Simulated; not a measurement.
# O8Zn2Ag4Ge2, r2SCAN: a self-consistent calculation at fixed positions

Program: an electronic-structure code (development build), plane waves with its own PAW datasets. The cell is strained, with displaced atoms. It was generated, and needn't be a real material.

## Input

Lengths are in Å, energies in eV and positions fractional. Keys for the starting density, mixing and convergence are left out.

```yaml
crystal:
  lattice:
    - [7.048993, -0.02711, 0.16011]
    - [-0.021341, 5.715936, 0.145734]
    - [0.146936, 0.142803, 5.605371]
  atoms:
    - { symbol: O, position: [0.268229, 0.773014, 0.323442] }
    - { symbol: O, position: [0.768352, 0.222073, 0.838428] }
    - { symbol: Zn, position: [0.007343, 0.197973, 0.011907] }
    - { symbol: Zn, position: [0.521362, 0.808958, 0.504794] }
    - { symbol: O, position: [0.733496, 0.642668, 0.431062] }
    - { symbol: O, position: [0.242511, 0.359636, 0.929668] }
    - { symbol: O, position: [0.531186, 0.115414, 0.396638] }
    - { symbol: O, position: [0.045294, 0.897045, 0.899996] }
    - { symbol: Ag, position: [0.754478, 0.697153, 0.00535] }
    - { symbol: Ag, position: [0.249308, 0.302657, 0.503638] }
    - { symbol: Ge, position: [0.26053, 0.681035, 0.003317] }
    - { symbol: Ge, position: [0.764281, 0.316719, 0.494555] }
    - { symbol: O, position: [0.928546, 0.161378, 0.330197] }
    - { symbol: O, position: [0.429943, 0.836739, 0.836661] }
    - { symbol: Ag, position: [0.503159, 0.197977, 0.006486] }
    - { symbol: Ag, position: [0.996792, 0.797039, 0.508056] }
kpoints:
  mp_grid: { grid: [3, 3, 3], shift: [0.5, 0.0, 0.0] }
magnetization:
  spin_polarized: false
scf:
  occupations: { method: methfessel_paxton, width: 0.0524 }
  lower_state_search: "off"
hamiltonian:
  pseudopotentials: { kind: paw }
  xc: r2scan
basis:
  ecutwfc: 500
```

## Result

- Free energy: -50214.6913 eV per cell, -3138.4182 eV per atom (its zero depends on the PAW datasets)
- Energy extrapolated to zero smearing: -50214.6913 eV per cell
- Valence electrons: 176
- k-points at the start of the run: 14
- Spin: not polarised

Electrons near each atom are the smooth valence density's integral over a sphere (radii in Å: O 0.95, Zn 1.40, Ag 1.40, Ge 1.40). The spheres may overlap, only waves up to 11 Å⁻¹ are summed, and the values aren't ionic charges.

| Atom | Electrons |
|---|---|
| O 1 | 5.63 |
| O 2 | 5.64 |
| Zn 3 | 12.18 |
| Zn 4 | 12.18 |
| O 5 | 5.72 |
| O 6 | 5.68 |
| O 7 | 5.66 |
| O 8 | 5.64 |
| Ag 9 | 17.82 |
| Ag 10 | 17.82 |
| Ge 11 | 13.95 |
| Ge 12 | 13.70 |
| O 13 | 5.79 |
| O 14 | 5.78 |
| Ag 15 | 18.19 |
| Ag 16 | 18.11 |

Long-wave Fourier components of the smooth valence density, as the integral over the cell of the density times exp(-iG·r), in electrons:

| h k l | d, Å | Re | Im |
|---|---|---|---|
| 1 0 0 | 7.042 | 0.47 | 1.11 |
| 0 1 0 | 5.710 | 5.96 | -0.28 |
| 0 0 1 | 5.595 | 0.73 | -1.53 |
| 1 0 1 | 4.490 | -6.39 | -2.27 |
| 1 -1 0 | 4.456 | 2.15 | -5.96 |
| 1 1 0 | 4.415 | -3.50 | 6.96 |
| 1 0 -1 | 4.279 | -9.47 | -1.55 |
| 0 1 1 | 4.103 | -0.52 | -0.64 |
| 0 1 -1 | 3.898 | 1.17 | -1.12 |
| 1 1 1 | 3.591 | 1.62 | 2.37 |
| 2 0 0 | 3.521 | -6.78 | 4.49 |
| 1 -1 -1 | 3.501 | 0.36 | 1.36 |
| 1 -1 1 | 3.471 | -1.26 | 3.41 |
| 1 1 -1 | 3.353 | 4.94 | 2.72 |

This state isn't known to be the ground state.
